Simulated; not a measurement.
# YB2Dy3, PBE: a self-consistent calculation at fixed positions

Program: an electronic-structure code (development build), plane waves with its own PAW datasets. The cell is a known structure type with other elements put in, then strained and with its atoms displaced. It was generated, and needn't be a real material.

## Input

Lengths are in Å, energies in eV and positions fractional. Keys for the starting density, mixing and convergence are left out.

```yaml
crystal:
  lattice:
    - [6.201701, 0.112678, 0.068765]
    - [-3.003268, 5.20982, -0.274933]
    - [0.037989, -0.153452, 3.627411]
  atoms:
    - { symbol: "Y", position: [0.008775, 0.024205, 0.970521] }
    - { symbol: B, position: [0.29546, 0.645308, 0.004419] }
    - { symbol: B, position: [0.678025, 0.339862, 0.030523] }
    - { symbol: Dy, position: [0.472275, 0.990923, 0.484027] }
    - { symbol: Dy, position: [0.477586, 0.478534, 0.481017] }
    - { symbol: Dy, position: [0.996908, 0.515321, 0.501357] }
kpoints:
  mp_grid: { grid: [4, 4, 5], shift: [0.5, 0.0, 0.5] }
magnetization:
  spin_polarized: false
scf:
  occupations: { method: fermi_dirac }
  lower_state_search: "off"
hamiltonian:
  pseudopotentials: { kind: paw }
  xc: pbe
basis:
  ecutwfc: 420
```

## Result

- Free energy: -35964.8508 eV per cell, -5994.1418 eV per atom (its zero depends on the PAW datasets)
- Energy extrapolated to zero smearing: -35963.9479 eV per cell
- Valence electrons: 77
- k-points at the start of the run: 40
- Spin: not polarised

Electrons near each atom are the smooth valence density's integral over a sphere (radii in Å: Y 1.40, B 1.15, Dy 1.40). The spheres may overlap, only waves up to 11 Å⁻¹ are summed, and the values aren't ionic charges.

| Atom | Electrons |
|---|---|
| Y 1 | 8.85 |
| B 2 | 2.72 |
| B 3 | 2.68 |
| Dy 4 | 18.18 |
| Dy 5 | 18.20 |
| Dy 6 | 18.26 |

Long-wave Fourier components of the smooth valence density, as its integral over the cell times exp(-iG·r), in electrons:

| h k l | d, Å | Re | Im |
|---|---|---|---|
| 1 0 0 | 5.428 | -9.93 | -5.65 |
| 1 -1 0 | 5.250 | -11.1 | -3.12 |
| 0 1 0 | 5.248 | -11.2 | -1.09 |
| 0 0 1 | 3.616 | -32.8 | -2.33 |
| 0 1 -1 | 3.109 | 16.5 | -2.38 |
| 2 -1 0 | 3.099 | -4.82 | 0.70 |
| 1 1 0 | 3.098 | -4.75 | 0.81 |
| 1 -1 1 | 3.072 | 15.9 | 4.19 |
| 1 0 -1 | 3.044 | 16.6 | -0.62 |
| 1 -2 0 | 2.998 | -4.78 | 4.82 |
| 1 0 1 | 2.976 | 16.0 | 7.24 |
| 1 -1 -1 | 2.892 | 16.0 | 2.52 |
| 0 1 1 | 2.862 | 15.2 | 0.20 |
| 2 0 0 | 2.714 | 36.8 | 6.91 |

This state isn't known to be the ground state.
